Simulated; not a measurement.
# VO3, a composed functional: a self-consistent calculation at fixed positions

Program: an electronic-structure code (development build), plane waves with its own PAW datasets. The system is an isolated atom, molecule or cluster in a periodic box.

## Input

Lengths are in Å, energies in eV and positions fractional. Keys for the starting density, mixing and convergence are left out.

```yaml
crystal:
  lattice:
    - [11.65033, 0.0, 0.0]
    - [0.0, 10.660664, 0.0]
    - [0.0, 0.0, 11.281867]
  atoms:
    - { symbol: V, position: [0.523427758, 0.515294335, 0.504255488], spin: 2 }
    - { symbol: O, position: [0.629423971, 0.595022138, 0.382678947] }
    - { symbol: O, position: [0.589688888, 0.404977862, 0.617321053] }
    - { symbol: O, position: [0.370576029, 0.560314582, 0.498191499] }
kpoints:
  mp_grid: { grid: [1, 1, 1], shift: [0.0, 0.0, 0.0] }
magnetization:
  spin_polarized: true
scf:
  occupations: { method: fermi_dirac }
hamiltonian:
  pseudopotentials: { kind: paw }
  xc: { exchange: rpw86, correlation: lda }
basis:
  ecutwfc: 420
```

## Result

- Free energy: -4697.4256 eV per cell, -1174.3564 eV per atom (its zero depends on the PAW datasets)
- Energy extrapolated to zero smearing: -4697.4087 eV per cell
- Valence electrons: 31
- k-points at the start of the run: 1
- Spin: collinear
- Total spin moment of the cell: about -1.0 μB

Electrons near each atom are the smooth valence density's integral over a sphere (radii in Å: V 1.40, O 0.95). The spheres may overlap, only waves up to 11 Å⁻¹ are summed, and the values aren't ionic charges. The spin moments are the program's own, from other spheres that don't overlap.

| Atom | Electrons | Spin moment, μB |
|---|---|---|
| V 1 | 12.26 | 0.26 |
| O 2 | 5.28 | -0.68 |
| O 3 | 5.37 | -0.28 |
| O 4 | 5.40 | -0.18 |

Long-wave Fourier components of the smooth valence density, as its integral over the cell times exp(-iG·r), in electrons:

| h k l | d, Å | Re | Im |
|---|---|---|---|
| 1 0 0 | 11.650 | -25.2 | 4.96 |
| 0 0 1 | 11.282 | -26.9 | 0.29 |
| 0 1 0 | 10.661 | -27.4 | 3.35 |
| 1 0 1 | 8.105 | 22.7 | -3.79 |
| 1 0 -1 | 8.105 | 21.4 | -1.93 |
| 1 1 0 | 7.865 | 23.3 | -5.83 |
| 1 -1 0 | 7.865 | 21.6 | -1.77 |
| 0 1 1 | 7.748 | 28.6 | -3.56 |
| 0 1 -1 | 7.748 | 19.5 | -2.98 |
| 1 1 1 | 6.452 | -24.8 | 7.79 |
| 1 1 -1 | 6.452 | -16.9 | 0.70 |
| 1 -1 1 | 6.452 | -16.0 | -1.96 |
| 1 -1 -1 | 6.452 | -21.8 | 1.95 |
| 2 0 0 | 5.825 | 12.0 | -8.18 |

This state isn't known to be the ground state.
